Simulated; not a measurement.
# Cs2S4Ag6, PBE: a self-consistent calculation at fixed positions

Program: an electronic-structure code (development build), plane waves with its own PAW datasets. The cell is strained, with displaced atoms. It was generated, and needn't be a real material.

## Input

Lengths are in Å, energies in eV and positions fractional. Keys for the starting density, mixing and convergence are left out.

```yaml
crystal:
  lattice:
    - [0.001523, 4.341948, 0.091031]
    - [8.216675, -2.168125, -0.003747]
    - [3.522453, -0.172746, -8.277688]
  atoms:
    - { symbol: Cs, position: [0.133103, 0.266939, 0.958902] }
    - { symbol: Cs, position: [0.897358, 0.731836, 0.04732] }
    - { symbol: S, position: [0.217661, 0.384596, 0.308932] }
    - { symbol: S, position: [0.820276, 0.613304, 0.685826] }
    - { symbol: Ag, position: [0.579949, 0.199454, 0.347415] }
    - { symbol: Ag, position: [0.409573, 0.800366, 0.645699] }
    - { symbol: Ag, position: [0.654854, 0.355293, 0.578653] }
    - { symbol: Ag, position: [0.302794, 0.626805, 0.421563] }
    - { symbol: Ag, position: [0.079334, 0.114072, 0.602499] }
    - { symbol: Ag, position: [0.931006, 0.886654, 0.392978] }
    - { symbol: S, position: [0.490401, 0.039769, 0.759426] }
    - { symbol: S, position: [0.476894, 0.953946, 0.242404] }
kpoints:
  mp_grid: { grid: [4, 3, 2], shift: [0.0, 0.5, 0.0] }
magnetization:
  spin_polarized: false
scf:
  occupations: { method: fermi_dirac }
  lower_state_search: "off"
hamiltonian:
  pseudopotentials: { kind: paw }
  xc: pbe
basis:
  ecutwfc: 420
```

## Result

- Free energy: -60497.3564 eV per cell, -5041.4464 eV per atom (its zero depends on the PAW datasets)
- Energy extrapolated to zero smearing: -60497.3516 eV per cell
- Valence electrons: 156
- k-points at the start of the run: 14
- Spin: not polarised

Electrons near each atom are the smooth valence density's integral over a sphere (radii in Å: Cs 1.40, S 1.32, Ag 1.40). The spheres may overlap, only waves up to 11 Å⁻¹ are summed, and the values aren't ionic charges.

| Atom | Electrons |
|---|---|
| Cs 1 | 6.69 |
| Cs 2 | 6.69 |
| S 3 | 5.28 |
| S 4 | 5.23 |
| Ag 5 | 18.08 |
| Ag 6 | 18.03 |
| Ag 7 | 18.05 |
| Ag 8 | 18.01 |
| Ag 9 | 18.14 |
| Ag 10 | 18.09 |
| S 11 | 5.40 |
| S 12 | 5.36 |

Long-wave Fourier components of the smooth valence density, as the integral over the cell of the density times exp(-iG·r), in electrons:

| h k l | d, Å | Re | Im |
|---|---|---|---|
| 0 0 1 | 8.290 | -69.9 | -1.18 |
| 0 1 0 | 7.577 | 15.2 | -1.21 |
| 0 1 1 | 7.135 | -5.10 | 0.93 |
| 0 1 -1 | 4.751 | -4.33 | 0.31 |
| 0 1 2 | 4.429 | -14.1 | -0.83 |
| 1 0 0 | 4.190 | -10.7 | -5.38 |
| 1 -1 0 | 4.153 | -3.87 | -4.11 |
| 0 0 2 | 4.145 | 9.72 | -0.62 |
| 0 2 1 | 4.097 | 6.00 | -0.58 |
| 1 -1 -1 | 3.952 | 5.14 | 1.20 |
| 1 0 1 | 3.844 | 13.2 | 1.36 |
| 0 2 0 | 3.788 | -24.4 | -0.28 |
| 1 0 -1 | 3.643 | 7.48 | 3.39 |
| 0 2 2 | 3.567 | -0.56 | 2.59 |

This state isn't known to be the ground state.
